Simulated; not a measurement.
# Ge6ZrRh6, r2SCAN: a self-consistent calculation at fixed positions

Program: an electronic-structure code (development build), plane waves with its own PAW datasets. The cell is a known structure type with other elements put in, at an estimated volume. It was generated, and needn't be a real material.

## Input

Lengths are in Å, energies in eV and positions fractional. Keys for the starting density, mixing and convergence are left out.

```yaml
crystal:
  lattice:
    - [2.621027, 4.539747, 0.0]
    - [-2.621027, 4.539747, 0.0]
    - [0.0, 0.0, 8.087325]
  atoms:
    - { symbol: Ge, position: [0.3333, 0.3334, 0.0] }
    - { symbol: Ge, position: [0.6666, 0.6667, 0.0] }
    - { symbol: Ge, position: [0.0, 0.0, 0.3418] }
    - { symbol: Ge, position: [0.0, 0.0, 0.6582] }
    - { symbol: Zr, position: [0.0, 0.0, 0.0] }
    - { symbol: Rh, position: [0.5, 0.5, 0.2491] }
    - { symbol: Rh, position: [0.5, 0.0, 0.2491] }
    - { symbol: Rh, position: [0.0, 0.5, 0.2491] }
    - { symbol: Rh, position: [0.0, 0.5, 0.7509] }
    - { symbol: Rh, position: [0.5, 0.0, 0.7509] }
    - { symbol: Rh, position: [0.5, 0.5, 0.7509] }
    - { symbol: Ge, position: [0.3333, 0.3334, 0.5] }
    - { symbol: Ge, position: [0.6666, 0.6667, 0.5] }
kpoints:
  mp_grid: { grid: [4, 4, 3], shift: [0.0, 0.0, 0.5] }
magnetization:
  spin_polarized: false
scf:
  occupations: { method: fermi_dirac }
  lower_state_search: "off"
hamiltonian:
  pseudopotentials: { kind: paw }
  xc: r2scan
basis:
  ecutwfc: 500
```

## Result

- Free energy: -68510.3162 eV per cell, -5270.0243 eV per atom (its zero depends on the PAW datasets)
- Energy extrapolated to zero smearing: -68510.2410 eV per cell
- Valence electrons: 198
- k-points at the start of the run: 14
- Spin: not polarised

Electrons near each atom are the smooth valence density's integral over a sphere (radii in Å: Ge 1.40, Zr 1.40, Rh 1.40). The spheres may overlap, only waves up to 11 Å⁻¹ are summed, and the values aren't ionic charges.

| Atom | Electrons |
|---|---|
| Ge 1 | 13.44 |
| Ge 2 | 13.44 |
| Ge 3 | 13.06 |
| Ge 4 | 13.06 |
| Zr 5 | 9.89 |
| Rh 6 | 16.66 |
| Rh 7 | 16.66 |
| Rh 8 | 16.66 |
| Rh 9 | 16.66 |
| Rh 10 | 16.66 |
| Rh 11 | 16.66 |
| Ge 12 | 13.26 |
| Ge 13 | 13.26 |

Long-wave Fourier components of the smooth valence density, as its integral over the cell times exp(-iG·r), in electrons:

| h k l | d, Å | Re | Im |
|---|---|---|---|
| 0 0 1 | 8.087 | -3.09 | 0.00 |
| 0 1 0 | 4.540 | -19.0 | 0.01 |
| 1 0 0 | 4.540 | -19.0 | -0.01 |
| 1 1 0 | 4.540 | -19.0 | 0.00 |
| 0 0 2 | 4.044 | -35.2 | 0.00 |
| 0 1 1 | 3.959 | -4.54 | 0.00 |
| 0 1 -1 | 3.959 | -4.54 | 0.00 |
| 1 0 1 | 3.959 | -4.54 | 0.00 |
| 1 0 -1 | 3.959 | -4.54 | 0.00 |
| 1 1 1 | 3.959 | -4.54 | 0.00 |
| 1 1 -1 | 3.959 | -4.54 | 0.00 |
| 0 1 2 | 3.019 | 0.17 | 0.01 |
| 0 1 -2 | 3.019 | 0.17 | 0.01 |
| 1 0 2 | 3.019 | 0.17 | -0.01 |

This state isn't known to be the ground state.
